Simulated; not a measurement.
# Hg2Pr2Cs2Se6, r2SCAN: a self-consistent calculation at fixed positions

Program: an electronic-structure code (development build), plane waves with its own PAW datasets. The cell matches entry 4313798 of the Crystallography Open Database, at 1.045 times its volume per atom.

## Input

Lengths are in Å, energies in eV and positions fractional. Keys for the starting density, mixing and convergence are left out.

```yaml
crystal:
  lattice:
    - [2.20166199, 7.987609, 0.0]
    - [2.20166199, -7.987609, 0.0]
    - [0.0, 0.0, -11.41184142]
  atoms:
    - { symbol: Hg, position: [0.45597, 0.54403, 0.75] }
    - { symbol: Hg, position: [0.54403, 0.45597, 0.25] }
    - { symbol: Pr, position: [0.0, 0.0, 0.0] }
    - { symbol: Pr, position: [0.0, 0.0, 0.5] }
    - { symbol: Cs, position: [0.74318, 0.25682, 0.75] }
    - { symbol: Cs, position: [0.25682, 0.74318, 0.25] }
    - { symbol: Se, position: [0.37525, 0.62475, 0.95087] }
    - { symbol: Se, position: [0.62475, 0.37525, 0.45087] }
    - { symbol: Se, position: [0.62475, 0.37525, 0.04913] }
    - { symbol: Se, position: [0.37525, 0.62475, 0.54913] }
    - { symbol: Se, position: [0.0619, 0.9381, 0.75] }
    - { symbol: Se, position: [0.9381, 0.0619, 0.25] }
kpoints:
  mp_grid: { grid: [4, 4, 2], shift: [0.0, 0.0, 0.5] }
magnetization:
  spin_polarized: false
scf:
  occupations: { method: fermi_dirac }
  lower_state_search: standard
hamiltonian:
  pseudopotentials: { kind: paw }
  xc: r2scan
basis:
  ecutwfc: 500
```

## Result

- Free energy: -85808.2897 eV per cell, -7150.6908 eV per atom (its zero depends on the PAW datasets)
- Energy extrapolated to zero smearing: -85807.9635 eV per cell
- Valence electrons: 180
- k-points at the start of the run: 7
- Spin: not polarised

Electrons near each atom are the smooth valence density's integral over a sphere (radii in Å: Hg 1.40, Pr 1.40, Cs 1.40, Se 1.40). The spheres may overlap, only waves up to 11 Å⁻¹ are summed, and the values aren't ionic charges.

| Atom | Electrons |
|---|---|
| Hg 1 | 18.60 |
| Hg 2 | 18.60 |
| Pr 3 | 10.32 |
| Pr 4 | 10.32 |
| Cs 5 | 6.69 |
| Cs 6 | 6.69 |
| Se 7 | 15.05 |
| Se 8 | 15.05 |
| Se 9 | 15.05 |
| Se 10 | 15.05 |
| Se 11 | 15.07 |
| Se 12 | 15.07 |

Long-wave Fourier components of the smooth valence density, as its integral over the cell times exp(-iG·r), in electrons:

| h k l | d, Å | Re | Im |
|---|---|---|---|
| 1 -1 0 | 7.988 | 60.7 | 0.00 |
| 1 -1 1 | 6.544 | -14.9 | 0.00 |
| 1 -1 -1 | 6.544 | 14.9 | 0.00 |
| 0 0 2 | 5.706 | -9.37 | 0.00 |
| 1 -1 2 | 4.643 | -18.4 | 0.00 |
| 1 -1 -2 | 4.643 | -18.4 | 0.00 |
| 0 1 0 | 4.245 | -27.0 | 0.00 |
| 1 0 0 | 4.245 | -27.0 | 0.00 |
| 2 -2 0 | 3.994 | -12.7 | 0.00 |
| 0 1 1 | 3.979 | -19.6 | 0.00 |
| 0 1 -1 | 3.979 | 19.6 | 0.00 |
| 1 0 1 | 3.979 | 19.6 | 0.00 |
| 1 0 -1 | 3.979 | -19.6 | 0.00 |
| 2 -2 1 | 3.770 | -2.74 | 0.00 |

This state isn't known to be the ground state.
